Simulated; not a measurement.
# Ir3PrB2, r2SCAN: a self-consistent calculation at fixed positions

Program: an electronic-structure code (development build), plane waves with its own PAW datasets. The cell is disordered. It was generated, and needn't be a real material.

## Input

Lengths are in Å, energies in eV and positions fractional. Keys for the starting density, mixing and convergence are left out.

```yaml
crystal:
  lattice:
    - [4.69796, 0.247993, 0.744886]
    - [-0.376152, 4.302675, -1.289565]
    - [0.340339, -0.625424, 4.694627]
  atoms:
    - { symbol: Ir, position: [0.255771, 0.524132, 0.812405] }
    - { symbol: Ir, position: [0.707344, 0.17864, 0.554636] }
    - { symbol: Ir, position: [0.834699, 0.772253, 0.744461] }
    - { symbol: Pr, position: [0.271127, 0.182375, 0.177841] }
    - { symbol: B, position: [0.804872, 0.293373, 0.044628] }
    - { symbol: B, position: [0.42818, 0.758577, 0.488979] }
kpoints:
  mp_grid: { grid: [4, 5, 4], shift: [0.5, 0.5, 0.0] }
magnetization:
  spin_polarized: false
scf:
  occupations: { method: fermi_dirac }
  lower_state_search: standard
hamiltonian:
  pseudopotentials: { kind: paw }
  xc: r2scan
basis:
  ecutwfc: 500
```

## Result

- Free energy: -43104.6109 eV per cell, -7184.1018 eV per atom (its zero depends on the PAW datasets)
- Energy extrapolated to zero smearing: -43104.4759 eV per cell
- Valence electrons: 70
- k-points at the start of the run: 40
- Spin: not polarised

Electrons near each atom are the smooth valence density's integral over a sphere (radii in Å: Ir 1.40, Pr 1.40, B 1.15). The spheres may overlap, only waves up to 11 Å⁻¹ are summed, and the values aren't ionic charges.

| Atom | Electrons |
|---|---|
| Ir 1 | 16.31 |
| Ir 2 | 16.30 |
| Ir 3 | 16.18 |
| Pr 4 | 10.75 |
| B 5 | 2.66 |
| B 6 | 2.66 |

Long-wave Fourier components of the smooth valence density, as the integral over the cell of the density times exp(-iG·r), in electrons:

| h k l | d, Å | Re | Im |
|---|---|---|---|
| 1 0 0 | 4.647 | 0.39 | 3.39 |
| 0 0 1 | 4.229 | -4.05 | 20.9 |
| 0 1 0 | 4.101 | -2.38 | -4.15 |
| 0 1 -1 | 3.828 | 7.72 | 14.3 |
| 1 0 1 | 3.507 | -4.53 | -10.6 |
| 1 -1 1 | 3.241 | 1.49 | 0.71 |
| 1 1 0 | 3.098 | -2.27 | 19.6 |
| 1 -1 0 | 3.053 | 1.07 | 6.35 |
| 1 0 -1 | 2.850 | 9.99 | -17.2 |
| 1 1 -1 | 2.733 | 10.3 | -3.35 |
| 0 1 1 | 2.481 | -15.8 | -2.67 |
| 2 0 0 | 2.324 | -20.5 | 5.14 |
| 1 1 1 | 2.317 | -19.2 | -1.90 |
| 0 1 -2 | 2.301 | 12.9 | -2.79 |

This state isn't known to be the ground state. Spin polarisation was switched off, and a magnetic state may lie much lower.
